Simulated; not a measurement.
# YRbS2, a composed functional: a self-consistent calculation at fixed positions

Program: an electronic-structure code (development build), plane waves with its own PAW datasets. The cell is strained, with displaced atoms. It was generated, and needn't be a real material.

## Input

Lengths are in Å, energies in eV and positions fractional. Keys for the starting density, mixing and convergence are left out.

```yaml
crystal:
  lattice:
    - [4.03737, -0.005816, 0.01501]
    - [-2.023722, 3.492233, -0.017432]
    - [-1.992126, 1.144451, 7.558306]
  atoms:
    - { symbol: "Y", position: [0.506307, 0.449098, 0.534601] }
    - { symbol: Rb, position: [0.98324, 0.986606, 0.993537] }
    - { symbol: S, position: [0.22202, 0.685716, 0.712671] }
    - { symbol: S, position: [0.715539, 0.219795, 0.334294] }
kpoints:
  mp_grid: { grid: [3, 3, 2], shift: [0, 0, 0] }
magnetization:
  spin_polarized: false
scf:
  occupations: { method: fermi_dirac }
hamiltonian:
  pseudopotentials: { kind: paw }
  xc:
    exchange: pbe
    correlation: pbe
    exx: { coeff: 0.454, omega: 0.189 }
basis:
  ecutwfc: 420
```

## Result

The hybrid ran on the mesh above. Its free energy and density were then corrected to a 5×5×3 mesh, by adding the change that a PBE run showed between the two meshes.

- Free energy: -8939.1031 eV per cell, -2234.7758 eV per atom (its zero depends on the PAW datasets)
- Valence electrons: 32
- k-points at the start of the run: 10
- Spin: not polarised

Electrons near each atom are the smooth valence density's integral over a sphere (radii in Å: Y 1.40, Rb 1.40, S 1.32). The spheres may overlap, only waves up to 11 Å⁻¹ are summed, and the values aren't ionic charges.

| Atom | Electrons |
|---|---|
| Y 1 | 8.82 |
| Rb 2 | 7.50 |
| S 3 | 5.52 |
| S 4 | 5.43 |

Long-wave Fourier components of the smooth valence density, as the integral over the cell of the density times exp(-iG·r), in electrons:

| h k l | d, Å | Re | Im |
|---|---|---|---|
| 0 0 1 | 7.569 | -5.53 | 2.88 |
| 0 0 2 | 3.784 | 5.97 | -0.71 |
| 1 -1 -1 | 3.453 | 2.38 | 0.94 |
| 0 1 0 | 3.452 | -1.48 | -1.66 |
| 1 0 0 | 3.452 | -1.21 | 0.71 |
| 1 -1 0 | 3.353 | 3.79 | -1.31 |
| 1 0 -1 | 3.333 | 4.88 | -0.68 |
| 0 1 1 | 3.330 | 4.86 | 0.34 |
| 0 1 -1 | 2.980 | 13.3 | 5.10 |
| 1 0 1 | 2.978 | 14.1 | -0.47 |
| 1 -1 -2 | 2.966 | 12.4 | 0.78 |
| 1 -1 1 | 2.784 | 0.91 | 2.55 |
| 1 0 -2 | 2.763 | 2.20 | -0.15 |
| 0 1 2 | 2.759 | 2.49 | 1.13 |

This state isn't known to be the ground state.
